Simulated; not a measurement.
# Se4Sc4, a composed functional: a self-consistent calculation at fixed positions

Program: an electronic-structure code (development build), plane waves with its own PAW datasets. The cell is a crystal's, with a point defect. It was generated, and needn't be a real material. It carries a charge of -1 e.

## Input

Lengths are in Å, energies in eV and positions fractional. Keys for the starting density, mixing and convergence are left out.

```yaml
crystal:
  lattice:
    - [-2.717611, 0.00056, 2.71271]
    - [2.724838, -5.42836, 2.718818]
    - [2.719861, 5.424502, 2.716079]
  atoms:
    - { symbol: Se, position: [0.000379, 0.24337, 0.754068] }
    - { symbol: Se, position: [0.003929, 0.748131, 0.255579] }
    - { symbol: Sc, position: [0.510875, 0.245743, 0.245375] }
    - { symbol: Se, position: [0.504148, 0.74534, 0.759358] }
    - { symbol: Sc, position: [0.984352, 0.002135, 0.994475] }
    - { symbol: Sc, position: [0.997751, 0.503405, 0.499894] }
    - { symbol: Sc, position: [0.495343, 0.011136, 0.502923] }
    - { symbol: Se, position: [0.505446, 0.50741, 0.011385] }
kpoints:
  mp_grid: { grid: [5, 3, 3], shift: [0.0, 0.5, 0.0] }
magnetization:
  spin_polarized: false
scf:
  occupations: { method: fermi_dirac, width: 0.0155 }
  lower_state_search: "off"
hamiltonian:
  pseudopotentials: { kind: paw }
  xc: { exchange: r2scan, correlation: pbe }
total_charge: -1
basis:
  ecutwfc: 500
```

## Result

- Free energy: -30463.2785 eV per cell, -3807.9098 eV per atom (its zero depends on the PAW datasets)
- Energy extrapolated to zero smearing: -30463.2763 eV per cell
- Valence electrons: 109
- k-points at the start of the run: 23
- Spin: not polarised

Electrons near each atom are the smooth valence density's integral over a sphere (radii in Å: Se 1.40, Sc 1.40). The spheres may overlap, only waves up to 11 Å⁻¹ are summed, and the values aren't ionic charges.

| Atom | Electrons |
|---|---|
| Se 1 | 15.32 |
| Se 2 | 15.30 |
| Sc 3 | 9.90 |
| Se 4 | 15.32 |
| Sc 5 | 9.76 |
| Sc 6 | 9.70 |
| Sc 7 | 9.73 |
| Se 8 | 15.22 |

Long-wave Fourier components of the smooth valence density, as the integral over the cell of the density times exp(-iG·r), in electrons:

| h k l | d, Å | Re | Im |
|---|---|---|---|
| 0 1 0 | 6.279 | -4.82 | 5.03 |
| 0 0 1 | 6.273 | 6.02 | 4.41 |
| 0 1 -1 | 5.426 | -10.1 | -0.85 |
| 0 1 1 | 3.846 | 0.04 | 2.03 |
| 1 0 0 | 3.840 | -0.07 | 1.57 |
| 1 -1 0 | 3.278 | 4.88 | 4.85 |
| 1 0 -1 | 3.277 | -5.65 | 5.10 |
| 0 2 -1 | 3.275 | 3.05 | 5.06 |
| 1 1 0 | 3.273 | 5.66 | -4.87 |
| 1 0 1 | 3.273 | -5.83 | -2.68 |
| 0 1 -2 | 3.272 | -2.97 | -6.36 |
| 0 2 0 | 3.140 | -9.54 | -4.41 |
| 0 0 2 | 3.137 | -9.47 | 0.75 |
| 1 -1 1 | 3.135 | -9.32 | 4.33 |

This state isn't known to be the ground state.
